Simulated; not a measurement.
# Sn2Ti2Pt2, PBE: a self-consistent calculation at fixed positions

Program: an electronic-structure code (development build), plane waves with its own PAW datasets. The cell is a crystal's, with a point defect. It was generated, and needn't be a real material.

## Input

Lengths are in Å, energies in eV and positions fractional. Keys for the starting density, mixing and convergence are left out.

```yaml
crystal:
  lattice:
    - [-6.262049, 2.984569, 3.158507]
    - [3.051103, 0.083039, 2.915626]
    - [3.165657, 3.085349, -0.031515]
  atoms:
    - { symbol: Sn, position: [0.254811, 0.748953, 0.770358] }
    - { symbol: Ti, position: [0.760048, 0.269558, 0.248242] }
    - { symbol: Ti, position: [0.005075, 0.979728, 0.994528] }
    - { symbol: Sn, position: [0.480954, 0.506214, 0.48143] }
    - { symbol: Pt, position: [0.091669, 0.38908, 0.340508] }
    - { symbol: Pt, position: [0.61514, 0.884713, 0.876096] }
kpoints:
  mp_grid: { grid: [3, 5, 5], shift: [0.0, 0.0, 0.0] }
magnetization:
  spin_polarized: false
scf:
  occupations: { method: tetrahedron }
  lower_state_search: "off"
hamiltonian:
  pseudopotentials: { kind: paw }
  xc: pbe
basis:
  ecutwfc: 420
```

## Result

- Free energy: -42095.6510 eV per cell, -7015.9418 eV per atom (its zero depends on the PAW datasets)
- Valence electrons: 88
- k-points at the start of the run: 38
- Spin: not polarised

Electrons near each atom are the smooth valence density's integral over a sphere (radii in Å: Sn 1.40, Ti 1.40, Pt 1.40). The spheres may overlap, only waves up to 11 Å⁻¹ are summed, and the values aren't ionic charges.

| Atom | Electrons |
|---|---|
| Sn 1 | 12.56 |
| Ti 2 | 11.06 |
| Ti 3 | 11.16 |
| Sn 4 | 12.53 |
| Pt 5 | 17.48 |
| Pt 6 | 17.35 |

Long-wave Fourier components of the smooth valence density, as the integral over the cell of the density times exp(-iG·r), in electrons:

| h k l | d, Å | Re | Im |
|---|---|---|---|
| 1 0 0 | 7.128 | 0.19 | -1.55 |
| 1 -1 -1 | 3.727 | -2.22 | -0.49 |
| 0 0 1 | 3.684 | 2.49 | -1.53 |
| 1 0 -1 | 3.574 | -0.73 | 24.2 |
| 2 0 0 | 3.564 | 6.51 | -20.5 |
| 0 1 0 | 3.540 | -2.42 | 2.86 |
| 0 1 1 | 3.527 | -0.75 | 28.7 |
| 1 -1 0 | 3.401 | -5.26 | 23.5 |
| 2 -1 -1 | 3.116 | 9.70 | -5.32 |
| 1 0 1 | 3.038 | 9.92 | -4.90 |
| 1 1 0 | 2.981 | 8.98 | -1.51 |
| 2 0 -1 | 2.859 | -2.93 | -0.31 |
| 1 1 1 | 2.794 | -3.57 | 2.27 |
| 2 -1 0 | 2.748 | -3.09 | -1.22 |

This state isn't known to be the ground state.
